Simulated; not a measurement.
# Cs2Cr2Cl6, a composed functional: a self-consistent calculation at fixed positions

Program: an electronic-structure code (development build), plane waves with its own PAW datasets. The cell is strained, with displaced atoms. It was generated, and needn't be a real material.

## Input

Lengths are in Å, energies in eV and positions fractional. Keys for the starting density, mixing and convergence are left out.

```yaml
crystal:
  lattice:
    - [3.567838, 6.177598, -4.5e-05]
    - [-3.568286, 6.177857, -0.001428]
    - [0.001187, -0.000729, 6.121088]
  atoms:
    - { symbol: Cs, position: [0.336489, 0.330841, 0.74224] }
    - { symbol: Cs, position: [0.673168, 0.673556, 0.272371] }
    - { symbol: Cr, position: [0.027681, 0.96865, 0.97126] }
    - { symbol: Cr, position: [0.029079, 0.005546, 0.489461] }
    - { symbol: Cl, position: [0.160576, 0.706281, 0.274942] }
    - { symbol: Cl, position: [0.313034, 0.849809, 0.757873] }
    - { symbol: Cl, position: [0.115154, 0.170309, 0.276274] }
    - { symbol: Cl, position: [0.832072, 0.328605, 0.800662] }
    - { symbol: Cl, position: [0.704143, 0.141504, 0.229795] }
    - { symbol: Cl, position: [0.844989, 0.86272, 0.797141] }
kpoints:
  mp_grid: { grid: [3, 3, 3], shift: [0.0, 0.0, 0.0] }
magnetization:
  spin_polarized: false
scf:
  occupations: { method: cold, width: 0.0998 }
  lower_state_search: "off"
hamiltonian:
  pseudopotentials: { kind: paw }
  xc: { exchange: r2scan, correlation: pbe }
basis:
  ecutwfc: 500
```

## Result

- Free energy: -24649.3743 eV per cell, -2464.9374 eV per atom (its zero depends on the PAW datasets)
- Energy extrapolated to zero smearing: -24649.3846 eV per cell
- Valence electrons: 88
- k-points at the start of the run: 14
- Spin: not polarised

Electrons near each atom are the smooth valence density's integral over a sphere (radii in Å: Cs 1.40, Cr 1.40, Cl 1.28). The spheres may overlap, only waves up to 11 Å⁻¹ are summed, and the values aren't ionic charges.

| Atom | Electrons |
|---|---|
| Cs 1 | 6.69 |
| Cs 2 | 6.70 |
| Cr 3 | 13.61 |
| Cr 4 | 13.55 |
| Cl 5 | 6.35 |
| Cl 6 | 6.38 |
| Cl 7 | 6.45 |
| Cl 8 | 6.26 |
| Cl 9 | 6.28 |
| Cl 10 | 6.40 |

Long-wave Fourier components of the smooth valence density, as its integral over the cell times exp(-iG·r), in electrons:

| h k l | d, Å | Re | Im |
|---|---|---|---|
| 0 1 0 | 6.180 | 28.0 | 2.02 |
| 1 0 0 | 6.179 | 28.0 | -2.75 |
| 1 1 0 | 6.178 | 28.4 | -2.94 |
| 0 0 1 | 6.121 | 1.35 | 1.11 |
| 0 1 -1 | 4.350 | -0.87 | 0.86 |
| 1 0 1 | 4.349 | 3.37 | 3.22 |
| 1 1 -1 | 4.349 | 3.18 | 3.23 |
| 1 0 -1 | 4.348 | -2.13 | 4.78 |
| 0 1 1 | 4.348 | 2.19 | 2.22 |
| 1 1 1 | 4.348 | -0.69 | 4.14 |
| 1 -1 0 | 3.568 | 19.4 | -4.00 |
| 1 2 0 | 3.567 | 20.3 | 1.53 |
| 2 1 0 | 3.567 | 20.1 | -7.20 |
| 0 2 0 | 3.090 | 5.25 | 4.71 |

This state isn't known to be the ground state.
